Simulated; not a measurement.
# Os2Mo6, PBE with spin-orbit coupling: a self-consistent calculation at fixed positions

Program: an electronic-structure code (development build), plane waves with its own PAW datasets. The cell matches entry 1522994 of the Crystallography Open Database, at 0.979 times its volume per atom.

## Input

Lengths are in Å, energies in eV and positions fractional. Keys for the starting density, mixing and convergence are left out.

```yaml
crystal:
  lattice:
    - [4.934272, 0.0, 0.0]
    - [0.0, 4.934272, 0.0]
    - [0.0, 0.0, 4.934272]
  atoms:
    - { symbol: Os, position: [0.0, 0.0, 0.0] }
    - { symbol: Os, position: [0.5, 0.5, 0.5] }
    - { symbol: Mo, position: [0.25, 0.0, 0.5] }
    - { symbol: Mo, position: [0.5, 0.75, 0.0] }
    - { symbol: Mo, position: [0.75, 0.0, 0.5] }
    - { symbol: Mo, position: [0.5, 0.25, 0.0] }
    - { symbol: Mo, position: [0.0, 0.5, 0.75] }
    - { symbol: Mo, position: [0.0, 0.5, 0.25] }
kpoints:
  mp_grid: { grid: [4, 4, 4], shift: [0.5, 0.5, 0.5] }
magnetization:
  noncollinear: true
  spin_orbit: true
scf:
  occupations: { method: cold, width: 0.1054 }
hamiltonian:
  pseudopotentials: { kind: paw_fr }
  xc: pbe
basis:
  ecutwfc: 420
```

## Result

- Free energy: -52570.9751 eV per cell, -6571.3719 eV per atom (its zero depends on the PAW datasets)
- Energy extrapolated to zero smearing: -52570.9733 eV per cell
- Valence electrons: 116
- k-points at the start of the run: 4
- Spin: spinor wavefunctions, with every site's spin moment under 0.01 μB

Electrons near each atom are the smooth valence density's integral over a sphere (radii in Å: Os 1.40, Mo 1.40). The spheres may overlap, only waves up to 11 Å⁻¹ are summed, and the values aren't ionic charges.

| Atom | Electrons |
|---|---|
| Os 1 | 15.11 |
| Os 2 | 15.11 |
| Mo 3 | 13.00 |
| Mo 4 | 13.00 |
| Mo 5 | 13.00 |
| Mo 6 | 13.00 |
| Mo 7 | 13.00 |
| Mo 8 | 13.00 |

Long-wave Fourier components of the smooth valence density, as its integral over the cell times exp(-iG·r), in electrons:

| h k l | d, Å | Re | Im |
|---|---|---|---|
| 0 1 1 | 3.489 | 3.02 | 0.00 |
| 0 1 -1 | 3.489 | 3.02 | 0.00 |
| 1 0 1 | 3.489 | 3.02 | 0.00 |
| 1 0 -1 | 3.489 | 3.02 | 0.00 |
| 1 1 0 | 3.489 | 3.02 | 0.00 |
| 1 -1 0 | 3.489 | 3.02 | 0.00 |
| 0 0 2 | 2.467 | 26.6 | 0.00 |
| 0 2 0 | 2.467 | 26.6 | 0.00 |
| 2 0 0 | 2.467 | 26.6 | 0.00 |
| 0 1 2 | 2.207 | 20.5 | 0.00 |
| 0 1 -2 | 2.207 | 20.5 | 0.00 |
| 0 2 1 | 2.207 | -20.5 | 0.00 |
| 0 2 -1 | 2.207 | -20.5 | 0.00 |
| 1 0 2 | 2.207 | -20.5 | 0.00 |

This state isn't known to be the ground state.
